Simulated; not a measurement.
# RuNb, r2SCAN: a self-consistent calculation at fixed positions

Program: an electronic-structure code (development build), plane waves with its own PAW datasets. The cell matches entry 1523398 of the Crystallography Open Database, at 0.989 times its volume per atom.

## Input

Lengths are in Å, energies in eV and positions fractional. Keys for the starting density, mixing and convergence are left out.

```yaml
crystal:
  lattice:
    - [3.17205442, 0.0, 0.0]
    - [0.0, 3.17205442, 0.0]
    - [0.0, 0.0, 3.17205442]
  atoms:
    - { symbol: Ru, position: [0.5, 0.5, 0.5] }
    - { symbol: Nb, position: [0.0, 0.0, 0.0] }
kpoints:
  mp_grid: { grid: [6, 6, 6], shift: [0.5, 0.5, 0.5] }
magnetization:
  spin_polarized: false
scf:
  occupations: { method: fermi_dirac }
  lower_state_search: "off"
hamiltonian:
  pseudopotentials: { kind: paw }
  xc: r2scan
basis:
  ecutwfc: 500
```

## Result

- Free energy: -10454.7834 eV per cell, -5227.3917 eV per atom (its zero depends on the PAW datasets)
- Energy extrapolated to zero smearing: -10454.7358 eV per cell
- Valence electrons: 29
- k-points at the start of the run: 10
- Spin: not polarised

Electrons near each atom are the smooth valence density's integral over a sphere (radii in Å: Ru 1.40, Nb 1.40). The spheres may overlap, only waves up to 11 Å⁻¹ are summed, and the values aren't ionic charges.

| Atom | Electrons |
|---|---|
| Ru 1 | 15.32 |
| Nb 2 | 11.41 |

Long-wave Fourier components of the smooth valence density, as its integral over the cell times exp(-iG·r), in electrons:

| h k l | d, Å | Re | Im |
|---|---|---|---|
| 0 0 1 | 3.172 | -2.99 | 0.00 |
| 0 1 0 | 3.172 | -2.99 | 0.00 |
| 1 0 0 | 3.172 | -2.99 | 0.00 |
| 0 1 1 | 2.243 | 11.3 | 0.00 |
| 0 1 -1 | 2.243 | 11.3 | 0.00 |
| 1 0 1 | 2.243 | 11.3 | 0.00 |
| 1 0 -1 | 2.243 | 11.3 | 0.00 |
| 1 1 0 | 2.243 | 11.3 | 0.00 |
| 1 -1 0 | 2.243 | 11.3 | 0.00 |
| 1 1 1 | 1.831 | -1.79 | 0.00 |
| 1 1 -1 | 1.831 | -1.79 | 0.00 |
| 1 -1 1 | 1.831 | -1.79 | 0.00 |
| 1 -1 -1 | 1.831 | -1.79 | 0.00 |
| 0 0 2 | 1.586 | 5.70 | 0.00 |

This state isn't known to be the ground state.
